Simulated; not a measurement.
# Se4HgIn2, PBE: a self-consistent calculation at fixed positions

Program: an electronic-structure code (development build), plane waves with its own PAW datasets. The cell is strained, with displaced atoms. It was generated, and needn't be a real material.

## Input

Lengths are in Å, energies in eV and positions fractional. Keys for the starting density, mixing and convergence are left out.

```yaml
crystal:
  lattice:
    - [-0.001734, 5.714701, -0.00836]
    - [5.7037, -0.001734, 0.00997]
    - [2.840777, 2.865041, -5.84663]
  atoms:
    - { symbol: Se, position: [0.356998, 0.414081, 0.731159] }
    - { symbol: Se, position: [0.603711, 0.093091, 0.267523] }
    - { symbol: Se, position: [0.902282, 0.857997, 0.727205] }
    - { symbol: Se, position: [0.134102, 0.637557, 0.268079] }
    - { symbol: Hg, position: [0.994091, 0.995385, 0.007107] }
    - { symbol: In, position: [0.750249, 0.252327, 0.499455] }
    - { symbol: In, position: [0.509055, 0.503165, 0.987109] }
kpoints:
  mp_grid: { grid: [4, 4, 3], shift: [0.0, 0.0, 0.5] }
magnetization:
  spin_polarized: false
scf:
  occupations: { method: fermi_dirac }
  lower_state_search: "off"
hamiltonian:
  pseudopotentials: { kind: paw }
  xc: pbe
basis:
  ecutwfc: 420
```

## Result

- Free energy: -46888.1638 eV per cell, -6698.3091 eV per atom (its zero depends on the PAW datasets)
- Energy extrapolated to zero smearing: -46888.1637 eV per cell
- Valence electrons: 110
- k-points at the start of the run: 26
- Spin: not polarised

Electrons near each atom are the smooth valence density's integral over a sphere (radii in Å: Se 1.40, Hg 1.40, In 1.40). The spheres may overlap, only waves up to 11 Å⁻¹ are summed, and the values aren't ionic charges.

| Atom | Electrons |
|---|---|
| Se 1 | 15.07 |
| Se 2 | 15.11 |
| Se 3 | 15.09 |
| Se 4 | 15.08 |
| Hg 5 | 18.74 |
| In 6 | 11.56 |
| In 7 | 11.57 |

Long-wave Fourier components of the smooth valence density, as the integral over the cell of the density times exp(-iG·r), in electrons:

| h k l | d, Å | Re | Im |
|---|---|---|---|
| 0 0 1 | 5.847 | 10.4 | -0.01 |
| 1 0 1 | 5.140 | 6.87 | -5.93 |
| 0 1 0 | 5.133 | 5.55 | -3.11 |
| 1 0 0 | 5.128 | 7.26 | 6.76 |
| 0 1 1 | 5.119 | 5.64 | 2.67 |
| 1 -1 0 | 4.038 | 13.8 | 1.20 |
| 1 1 1 | 4.036 | 14.4 | -0.65 |
| 1 -1 1 | 3.330 | 29.2 | 44.9 |
| 1 1 0 | 3.322 | 29.8 | 45.7 |
| 1 1 2 | 3.321 | 30.8 | -44.9 |
| 1 -1 -1 | 3.316 | 29.8 | -45.1 |
| 1 0 2 | 3.225 | 4.85 | 9.00 |
| 0 1 -1 | 3.224 | 5.94 | 13.5 |
| 1 0 -1 | 3.216 | 4.13 | -8.98 |

This state isn't known to be the ground state.
